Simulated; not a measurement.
# Au2LuSi2, PBE: a self-consistent calculation at fixed positions

Program: an electronic-structure code (development build), plane waves with its own PAW datasets. The cell is a known structure type with other elements put in, at an estimated volume. It was generated, and needn't be a real material.

## Input

Lengths are in Å, energies in eV and positions fractional. Keys for the starting density, mixing and convergence are left out.

```yaml
crystal:
  lattice:
    - [0.0, 4.249204, 0.0]
    - [4.249204, 0.0, 0.0]
    - [2.124602, 2.124602, -4.937172]
  atoms:
    - { symbol: Au, position: [0.75, 0.25, 0.5] }
    - { symbol: Au, position: [0.25, 0.75, 0.5] }
    - { symbol: Lu, position: [0.0, 0.0, 0.0] }
    - { symbol: Si, position: [0.375, 0.375, 0.25] }
    - { symbol: Si, position: [0.625, 0.625, 0.75] }
kpoints:
  mp_grid: { grid: [5, 5, 4], shift: [0.0, 0.0, 0.0] }
magnetization:
  spin_polarized: false
scf:
  occupations: { method: fermi_dirac }
  lower_state_search: "off"
hamiltonian:
  pseudopotentials: { kind: paw }
  xc: pbe
basis:
  ecutwfc: 420
```

## Result

- Free energy: -42304.6968 eV per cell, -8460.9394 eV per atom (its zero depends on the PAW datasets)
- Energy extrapolated to zero smearing: -42304.6800 eV per cell
- Valence electrons: 71
- k-points at the start of the run: 33
- Spin: not polarised

Electrons near each atom are the smooth valence density's integral over a sphere (radii in Å: Au 1.40, Lu 1.40, Si 1.40). The spheres may overlap, only waves up to 11 Å⁻¹ are summed, and the values aren't ionic charges.

| Atom | Electrons |
|---|---|
| Au 1 | 18.20 |
| Au 2 | 18.20 |
| Lu 3 | 22.75 |
| Si 4 | 3.73 |
| Si 5 | 3.73 |

Long-wave Fourier components of the smooth valence density, as its integral over the cell times exp(-iG·r), in electrons:

| h k l | d, Å | Re | Im |
|---|---|---|---|
| 0 0 1 | 4.937 | -10.1 | 0.00 |
| 0 1 0 | 3.903 | 16.8 | 0.00 |
| 0 1 1 | 3.903 | 16.8 | 0.00 |
| 1 0 0 | 3.903 | 16.8 | 0.00 |
| 1 0 1 | 3.903 | 16.8 | 0.00 |
| 1 1 1 | 3.005 | -4.18 | 0.00 |
| 1 -1 0 | 3.005 | -4.18 | 0.00 |
| 0 1 2 | 2.602 | 16.5 | 0.00 |
| 0 1 -1 | 2.602 | 16.5 | 0.00 |
| 1 0 2 | 2.602 | 16.5 | 0.00 |
| 1 0 -1 | 2.602 | 16.5 | 0.00 |
| 1 1 0 | 2.567 | 35.4 | 0.00 |
| 1 1 2 | 2.567 | 35.4 | 0.00 |
| 1 -1 1 | 2.567 | 35.4 | 0.00 |

This state isn't known to be the ground state.
